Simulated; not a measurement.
# F6SiAs, PBE: a self-consistent calculation at fixed positions

Program: an electronic-structure code (development build), plane waves with its own PAW datasets. The cell is a known structure type with other elements put in, then strained and with its atoms displaced. It was generated, and needn't be a real material.

## Input

Lengths are in Å, energies in eV and positions fractional. Keys for the starting density, mixing and convergence are left out.

```yaml
crystal:
  lattice:
    - [2.664037, 4.504225, 0.033459]
    - [-2.513081, 4.41707, -0.054418]
    - [-2.484488, 1.432435, 4.528441]
  atoms:
    - { symbol: F, position: [0.4155, 0.574084, 0.253045] }
    - { symbol: F, position: [0.021688, 0.182478, 0.265101] }
    - { symbol: F, position: [0.833461, 0.762211, 0.225934] }
    - { symbol: F, position: [0.585654, 0.433661, 0.710931] }
    - { symbol: F, position: [0.973048, 0.816299, 0.76369] }
    - { symbol: F, position: [0.156221, 0.24243, 0.716176] }
    - { symbol: Si, position: [0.481159, 0.008597, 0.502612] }
    - { symbol: As, position: [0.000743, 0.004481, 0.01439] }
kpoints:
  mp_grid: { grid: [4, 5, 4], shift: [0.0, 0.5, 0.5] }
magnetization:
  spin_polarized: false
scf:
  occupations: { method: methfessel_paxton, width: 0.0197 }
  lower_state_search: "off"
hamiltonian:
  pseudopotentials: { kind: paw }
  xc: pbe
basis:
  ecutwfc: 420
```

## Result

- Free energy: -10338.4063 eV per cell, -1292.3008 eV per atom (its zero depends on the PAW datasets)
- Energy extrapolated to zero smearing: -10338.4062 eV per cell
- Valence electrons: 61
- k-points at the start of the run: 40
- Spin: not polarised

Electrons near each atom are the smooth valence density's integral over a sphere (radii in Å: F 0.96, Si 1.40, As 1.40). The spheres may overlap, only waves up to 11 Å⁻¹ are summed, and the values aren't ionic charges.

| Atom | Electrons |
|---|---|
| F 1 | 6.65 |
| F 2 | 6.65 |
| F 3 | 6.69 |
| F 4 | 6.63 |
| F 5 | 6.64 |
| F 6 | 6.66 |
| Si 7 | 2.45 |
| As 8 | 14.54 |

Long-wave Fourier components of the smooth valence density, as its integral over the cell times exp(-iG·r), in electrons:

| h k l | d, Å | Re | Im |
|---|---|---|---|
| 0 0 1 | 4.574 | 7.85 | -1.23 |
| 1 0 0 | 4.347 | 18.1 | 0.22 |
| 1 1 0 | 4.247 | 15.4 | -0.90 |
| 0 1 1 | 4.160 | 17.3 | 2.36 |
| 0 1 0 | 3.765 | 7.18 | -0.09 |
| 1 0 -1 | 3.740 | 11.2 | 1.92 |
| 1 1 1 | 3.729 | 7.32 | 0.96 |
| 1 0 1 | 2.774 | 12.7 | 0.69 |
| 1 1 -1 | 2.726 | 11.7 | 2.89 |
| 0 1 2 | 2.667 | 11.9 | -0.06 |
| 2 1 0 | 2.616 | -6.68 | -0.44 |
| 1 -1 -1 | 2.586 | -3.42 | 0.43 |
| 1 2 1 | 2.540 | 0.19 | -2.03 |
| 0 1 -1 | 2.364 | 4.34 | 3.54 |

This state isn't known to be the ground state.
